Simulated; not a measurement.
# NaBiCs2Cl6, a composed functional: a self-consistent calculation at fixed positions

Program: an electronic-structure code (development build), plane waves with its own PAW datasets. The cell is a slab in vacuum. It was generated, and needn't be a real material.

## Input

Lengths are in Å, energies in eV and positions fractional. Keys for the starting density, mixing and convergence are left out.

```yaml
crystal:
  lattice:
    - [7.861504, 0.0, 0.0]
    - [-3.954769, 6.775916, 0.0]
    - [0.0, 0.0, 18.487862]
  atoms:
    - { symbol: Na, position: [0.133164, 0.877789, 0.125554] }
    - { symbol: Bi, position: [0.81513, 0.234507, 0.302062] }
    - { symbol: Cs, position: [0.476125, 0.559969, 0.207003] }
    - { symbol: Cs, position: [0.795403, 0.217321, 0.049241] }
    - { symbol: Cl, position: [0.93368, 0.052835, 0.220771] }
    - { symbol: Cl, position: [0.46327, 0.043565, 0.224678] }
    - { symbol: Cl, position: [0.253846, 0.69828, 0.036868] }
    - { symbol: Cl, position: [0.7714, 0.708262, 0.035886] }
    - { symbol: Cl, position: [0.283596, 0.199199, 0.037833] }
    - { symbol: Cl, position: [0.91801, 0.514081, 0.225615] }
kpoints:
  mp_grid: { grid: [3, 3, 1], shift: [0.5, 0.0, 0.0] }
magnetization:
  spin_polarized: false
scf:
  occupations: { method: gaussian, width: 0.0459 }
  lower_state_search: "off"
hamiltonian:
  pseudopotentials: { kind: paw }
  xc: { exchange: rpw86, correlation: lyp }
basis:
  ecutwfc: 420
```

## Result

- Free energy: -31994.8916 eV per cell, -3199.4892 eV per atom (its zero depends on the PAW datasets)
- Energy extrapolated to zero smearing: -31994.8731 eV per cell
- Valence electrons: 84
- k-points at the start of the run: 5
- Spin: not polarised

Electrons near each atom are the smooth valence density's integral over a sphere (radii in Å: Na 1.40, Bi 1.40, Cs 1.40, Cl 1.28). The spheres may overlap, only waves up to 11 Å⁻¹ are summed, and the values aren't ionic charges.

| Atom | Electrons |
|---|---|
| Na 1 | 8.26 |
| Bi 2 | 12.69 |
| Cs 3 | 6.62 |
| Cs 4 | 6.62 |
| Cl 5 | 6.15 |
| Cl 6 | 6.13 |
| Cl 7 | 6.08 |
| Cl 8 | 6.06 |
| Cl 9 | 6.07 |
| Cl 10 | 6.22 |

Long-wave Fourier components of the smooth valence density, as the integral over the cell of the density times exp(-iG·r), in electrons:

| h k l | d, Å | Re | Im |
|---|---|---|---|
| 0 0 1 | 18.488 | 36.1 | -56.0 |
| 0 0 2 | 9.244 | -11.8 | -24.0 |
| 1 -1 0 | 6.811 | -12.1 | -1.13 |
| 1 0 0 | 6.790 | 9.91 | 8.80 |
| 0 1 0 | 6.776 | 6.18 | -8.12 |
| 1 -1 1 | 6.391 | 4.76 | 4.11 |
| 1 -1 -1 | 6.391 | 2.46 | -18.7 |
| 1 0 1 | 6.373 | 12.4 | -14.7 |
| 1 0 -1 | 6.373 | -7.53 | 0.00 |
| 0 1 1 | 6.362 | -6.39 | 2.80 |
| 0 1 -1 | 6.362 | 11.9 | 12.6 |
| 0 0 3 | 6.163 | 9.33 | 4.57 |
| 1 -1 2 | 5.483 | -0.79 | -11.8 |
| 1 -1 -2 | 5.483 | 19.0 | 0.71 |

This state isn't known to be the ground state.
